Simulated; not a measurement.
# CsCrP2S7, r2SCAN +U: a self-consistent calculation at fixed positions

Program: an electronic-structure code (development build), plane waves with its own PAW datasets. The cell is a slab in vacuum. It was generated, and needn't be a real material.

## Input

Lengths are in Å, energies in eV and positions fractional. Keys for the starting density, mixing and convergence are left out.

```yaml
crystal:
  lattice:
    - [10.268241, 0.0, 0.0]
    - [-0.487561, 6.602799, 0.0]
    - [0.0, 0.0, 20.14503424]
  atoms:
    - { symbol: Cs, position: [0.198992, 0.888484, 0.4752041] }
    - { symbol: Cr, position: [0.642218, 0.459584, 0.44627946] }
    - { symbol: P, position: [0.762556, 0.905403, 0.46199912] }
    - { symbol: P, position: [0.883071, 0.268961, 0.57805979] }
    - { symbol: S, position: [0.837911, 0.651095, 0.42236536] }
    - { symbol: S, position: [0.421253, 0.349929, 0.46777449] }
    - { symbol: S, position: [0.580868, 0.818397, 0.4880759] }
    - { symbol: S, position: [0.050803, 0.423732, 0.5553545] }
    - { symbol: S, position: [0.770852, 0.14143, 0.42194021] }
    - { symbol: S, position: [0.691194, 0.391555, 0.55983487] }
    - { symbol: S, position: [0.884005, 0.962244, 0.54012446] }
kpoints:
  mp_grid: { grid: [2, 3, 1], shift: [0.5, 0.0, 0.0] }
magnetization:
  spin_polarized: true
scf:
  occupations: { method: fermi_dirac }
hamiltonian:
  pseudopotentials: { kind: paw }
  xc: r2scan
  hubbard:
    projectors: all-electron-ortho-atomic
    sites: [{ species: Cr, l: d, u: 5.93, j: 0.7 }]
efield:
  axis: 3
  dipole_correction: true
basis:
  ecutwfc: 500
```

## Result

- Free energy: -16927.2299 eV per cell, -1538.8391 eV per atom (its zero depends on the PAW datasets)
- Energy extrapolated to zero smearing: -16927.2107 eV per cell
- Valence electrons: 75
- k-points at the start of the run: 3
- Spin: collinear
- Total spin moment of the cell: about 3.0 μB

Electrons near each atom are the smooth valence density's integral over a sphere (radii in Å: Cs 1.40, Cr 1.40, P 1.39, S 1.32). The spheres may overlap, only waves up to 11 Å⁻¹ are summed, and the values aren't ionic charges. The spin moments are the program's own, from other spheres that don't overlap.

| Atom | Electrons | Spin moment, μB |
|---|---|---|
| Cs 1 | 6.67 | 0.00 |
| Cr 2 | 13.09 | 3.33 |
| P 3 | 6.30 | 0.01 |
| P 4 | 4.82 | 0.12 |
| S 5 | 5.48 | -0.04 |
| S 6 | 5.06 | -0.63 |
| S 7 | 5.47 | -0.12 |
| S 8 | 5.35 | 0.14 |
| S 9 | 5.85 | -0.03 |
| S 10 | 5.23 | -0.14 |
| S 11 | 5.57 | 0.03 |

Eigenvalues of the Hubbard occupation matrices (spin up; spin down):

- Cr 2 3d: 0.48 0.78 0.97 0.99 0.99; 0.03 0.03 0.05 0.08 0.18

Long-wave Fourier components of the smooth valence density, as its integral over the cell times exp(-iG·r), in electrons:

| h k l | d, Å | Re | Im |
|---|---|---|---|
| 0 0 1 | 20.145 | -69.5 | -6.26 |
| 1 0 0 | 10.240 | -0.93 | 28.2 |
| 0 0 2 | 10.072 | 54.6 | 11.2 |
| 1 0 1 | 9.129 | 5.78 | -19.7 |
| 1 0 -1 | 9.129 | -2.61 | -30.7 |
| 1 0 2 | 7.181 | -10.4 | 7.34 |
| 1 0 -2 | 7.181 | 4.01 | 27.5 |
| 0 0 3 | 6.715 | -34.9 | -14.1 |
| 0 1 0 | 6.603 | -8.40 | -4.19 |
| 0 1 1 | 6.274 | 10.6 | 4.04 |
| 0 1 -1 | 6.274 | 4.24 | 2.52 |
| 1 -1 0 | 5.745 | 4.99 | -8.74 |
| 1 0 3 | 5.615 | 13.1 | 5.67 |
| 1 0 -3 | 5.615 | -3.48 | -20.4 |

This state isn't known to be the ground state.
